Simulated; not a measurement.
# F6TiRb2K, PBE: a self-consistent calculation at fixed positions

Program: an electronic-structure code (development build), plane waves with its own PAW datasets. The cell matches entry 1540114 of the Crystallography Open Database, at 1.019 times its volume per atom.

## Input

Lengths are in Å, energies in eV and positions fractional. Keys for the starting density, mixing and convergence are left out.

```yaml
crystal:
  lattice:
    - [0.0, 4.48355, 4.48355]
    - [4.48355, 0.0, 4.48355]
    - [4.48355, 4.48355, 0.0]
  atoms:
    - { symbol: F, position: [0.7807, 0.2193, 0.2193] }
    - { symbol: F, position: [0.2193, 0.7807, 0.2193] }
    - { symbol: F, position: [0.2193, 0.7807, 0.7807] }
    - { symbol: F, position: [0.7807, 0.2193, 0.7807] }
    - { symbol: F, position: [0.2193, 0.2193, 0.7807] }
    - { symbol: F, position: [0.7807, 0.7807, 0.2193] }
    - { symbol: Ti, position: [0.0, 0.0, 0.0] }
    - { symbol: Rb, position: [0.25, 0.25, 0.25] }
    - { symbol: Rb, position: [0.75, 0.75, 0.75] }
    - { symbol: K, position: [0.5, 0.5, 0.5] }
kpoints:
  mp_grid: { grid: [4, 4, 4], shift: [0.0, 0.0, 0.0] }
magnetization:
  spin_polarized: false
scf:
  occupations: { method: fermi_dirac }
  lower_state_search: "off"
hamiltonian:
  pseudopotentials: { kind: paw }
  xc: pbe
basis:
  ecutwfc: 420
```

## Result

- Free energy: -15435.9854 eV per cell, -1543.5985 eV per atom (its zero depends on the PAW datasets)
- Energy extrapolated to zero smearing: -15435.8521 eV per cell
- Valence electrons: 81
- k-points at the start of the run: 8
- Spin: not polarised

Electrons near each atom are the smooth valence density's integral over a sphere (radii in Å: F 0.96, Ti 1.40, Rb 1.40, K 1.40). The spheres may overlap, only waves up to 11 Å⁻¹ are summed, and the values aren't ionic charges.

| Atom | Electrons |
|---|---|
| F 1 | 6.72 |
| F 2 | 6.72 |
| F 3 | 6.72 |
| F 4 | 6.72 |
| F 5 | 6.72 |
| F 6 | 6.72 |
| Ti 7 | 11.71 |
| Rb 8 | 7.45 |
| Rb 9 | 7.45 |
| K 10 | 7.93 |

Long-wave Fourier components of the smooth valence density, as its integral over the cell times exp(-iG·r), in electrons:

| h k l | d, Å | Re | Im |
|---|---|---|---|
| 0 0 1 | 5.177 | 10.1 | 0.00 |
| 0 1 0 | 5.177 | 10.1 | 0.00 |
| 1 0 0 | 5.177 | 10.1 | 0.00 |
| 1 1 1 | 5.177 | 10.1 | 0.00 |
| 0 1 1 | 4.484 | 17.4 | 0.00 |
| 1 0 1 | 4.484 | 17.4 | 0.00 |
| 1 1 0 | 4.484 | 17.4 | 0.00 |
| 0 1 -1 | 3.170 | 12.0 | 0.00 |
| 1 0 -1 | 3.170 | 12.0 | 0.00 |
| 1 1 2 | 3.170 | 12.0 | 0.00 |
| 1 2 1 | 3.170 | 12.0 | 0.00 |
| 1 -1 0 | 3.170 | 12.0 | 0.00 |
| 2 1 1 | 3.170 | 12.0 | 0.00 |
| 0 1 2 | 2.704 | 0.35 | 0.00 |

This state isn't known to be the ground state.
